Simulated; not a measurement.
# K4Ru4Mn2, a composed functional: a self-consistent calculation at fixed positions

Program: an electronic-structure code (development build), plane waves with its own PAW datasets. The cell is a known structure type with other elements put in, at an estimated volume. It was generated, and needn't be a real material.

## Input

Lengths are in Å, energies in eV and positions fractional. Keys for the starting density, mixing and convergence are left out.

```yaml
crystal:
  lattice:
    - [6.480572, 0.0, 0.0]
    - [3.240286, -6.801339, 0.0]
    - [0.0, 0.0, -5.635689]
  atoms:
    - { symbol: K, position: [0.40888, 0.18224, 0.75] }
    - { symbol: K, position: [0.59112, 0.81776, 0.25] }
    - { symbol: K, position: [0.79154, 0.41692, 0.75] }
    - { symbol: K, position: [0.20846, 0.58308, 0.25] }
    - { symbol: Ru, position: [0.28591, 0.79504, 0.75] }
    - { symbol: Ru, position: [0.71409, 0.20496, 0.25] }
    - { symbol: Ru, position: [0.08095, 0.20496, 0.25] }
    - { symbol: Ru, position: [0.91905, 0.79504, 0.75] }
    - { symbol: Mn, position: [0.0, 0.0, 0.0] }
    - { symbol: Mn, position: [0.0, 0.0, 0.5] }
kpoints:
  mp_grid: { grid: [3, 3, 3], shift: [0.0, 0.5, 0.5] }
magnetization:
  spin_polarized: false
scf:
  occupations: { method: fermi_dirac }
  lower_state_search: "off"
hamiltonian:
  pseudopotentials: { kind: paw }
  xc:
    exchange: { pbe: { weight: 1.0, kappa: 0.564, mu: 0.2351 } }
    correlation: lda
basis:
  ecutwfc: 420
```

## Result

- Free energy: -37806.5823 eV per cell, -3780.6582 eV per atom (its zero depends on the PAW datasets)
- Energy extrapolated to zero smearing: -37806.3010 eV per cell
- Valence electrons: 130
- k-points at the start of the run: 8
- Spin: not polarised

Electrons near each atom are the smooth valence density's integral over a sphere (radii in Å: K 1.40, Ru 1.40, Mn 1.40). The spheres may overlap, only waves up to 11 Å⁻¹ are summed, and the values aren't ionic charges.

| Atom | Electrons |
|---|---|
| K 1 | 7.90 |
| K 2 | 7.90 |
| K 3 | 7.93 |
| K 4 | 7.93 |
| Ru 5 | 15.28 |
| Ru 6 | 15.28 |
| Ru 7 | 15.28 |
| Ru 8 | 15.28 |
| Mn 9 | 15.12 |
| Mn 10 | 15.12 |

Long-wave Fourier components of the smooth valence density, as its integral over the cell times exp(-iG·r), in electrons:

| h k l | d, Å | Re | Im |
|---|---|---|---|
| 0 1 0 | 6.801 | 36.9 | 0.00 |
| 1 0 0 | 5.851 | 36.5 | 0.00 |
| 1 1 0 | 5.851 | 36.5 | 0.00 |
| 0 1 1 | 4.340 | -29.4 | 0.00 |
| 0 1 -1 | 4.340 | 29.4 | 0.00 |
| 1 0 1 | 4.059 | 6.43 | 0.00 |
| 1 0 -1 | 4.059 | -6.43 | 0.00 |
| 1 1 1 | 4.059 | -6.43 | 0.00 |
| 1 1 -1 | 4.059 | 6.43 | 0.00 |
| 1 2 0 | 3.715 | 9.96 | 0.00 |
| 1 -1 0 | 3.715 | 9.96 | 0.00 |
| 0 2 0 | 3.401 | -15.5 | 0.00 |
| 2 1 0 | 3.240 | 15.8 | 0.00 |
| 1 2 1 | 3.102 | -32.9 | 0.00 |

This state isn't known to be the ground state.
